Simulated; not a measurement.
# MnRh2Sn, HSE06: a self-consistent calculation at fixed positions

Program: an electronic-structure code (development build), plane waves with its own PAW datasets. The cell is strained, with displaced atoms. It was generated, and needn't be a real material.

## Input

Lengths are in Å, energies in eV and positions fractional. Keys for the starting density, mixing and convergence are left out.

```yaml
crystal:
  lattice:
    - [0.023314, 3.128299, 3.151215]
    - [3.13695, -0.02983, 3.204359]
    - [3.153798, 3.198291, -0.046678]
  atoms:
    - { symbol: Mn, position: [0.931401, 0.017476, 0.987275], spin: 4.5 }
    - { symbol: Rh, position: [0.294952, 0.261147, 0.250007], spin: 1.0 }
    - { symbol: Rh, position: [0.637492, 0.73143, 0.871411], spin: 1.0 }
    - { symbol: Sn, position: [0.574426, 0.444851, 0.481561] }
kpoints:
  mp_grid: { grid: [3, 3, 3], shift: [0, 0, 0] }
magnetization:
  spin_polarized: true
scf:
  occupations: { method: fermi_dirac, width: 0.0919 }
hamiltonian:
  pseudopotentials: { kind: paw }
  xc: hse06
basis:
  ecutwfc: 420
```

## Result

The hybrid ran on the mesh above. Its free energy and density were then corrected to a 5×5×5 mesh, by adding the change that a PBE run showed between the two meshes.

- Free energy: -22736.7135 eV per cell, -5684.1784 eV per atom (its zero depends on the PAW datasets)
- Valence electrons: 63
- k-points at the start of the run: 14
- Spin: collinear
- Total spin moment of the cell: about 4.9 μB

Electrons near each atom are the smooth valence density's integral over a sphere (radii in Å: Mn 1.40, Rh 1.40, Sn 1.40). The spheres may overlap, only waves up to 11 Å⁻¹ are summed, and the values aren't ionic charges. The spin moments are the program's own, from other spheres that don't overlap.

| Atom | Electrons | Spin moment, μB |
|---|---|---|
| Mn 1 | 14.44 | 3.99 |
| Rh 2 | 16.56 | 0.33 |
| Rh 3 | 16.60 | 0.30 |
| Sn 4 | 12.63 | -0.01 |

Long-wave Fourier components of the smooth valence density, as its integral over the cell times exp(-iG·r), in electrons:

| h k l | d, Å | Re | Im |
|---|---|---|---|
| 0 0 1 | 3.712 | 10.8 | -3.67 |
| 0 1 0 | 3.685 | 0.17 | -4.54 |
| 1 1 1 | 3.641 | 6.17 | 3.77 |
| 1 0 0 | 3.605 | -9.47 | 6.52 |
| 1 1 0 | 3.200 | 0.39 | -2.05 |
| 1 0 1 | 3.177 | -4.77 | 6.15 |
| 0 1 1 | 3.134 | -1.86 | 11.0 |
| 0 1 -1 | 2.291 | 27.6 | 5.49 |
| 1 1 2 | 2.245 | 26.8 | -3.26 |
| 1 2 1 | 2.241 | 28.7 | 2.58 |
| 1 0 -1 | 2.236 | 21.1 | 5.14 |
| 2 1 1 | 2.220 | 22.6 | 4.16 |
| 1 -1 0 | 2.217 | 25.1 | 2.55 |
| 1 1 -1 | 1.942 | -6.37 | -3.16 |

This state isn't known to be the ground state.
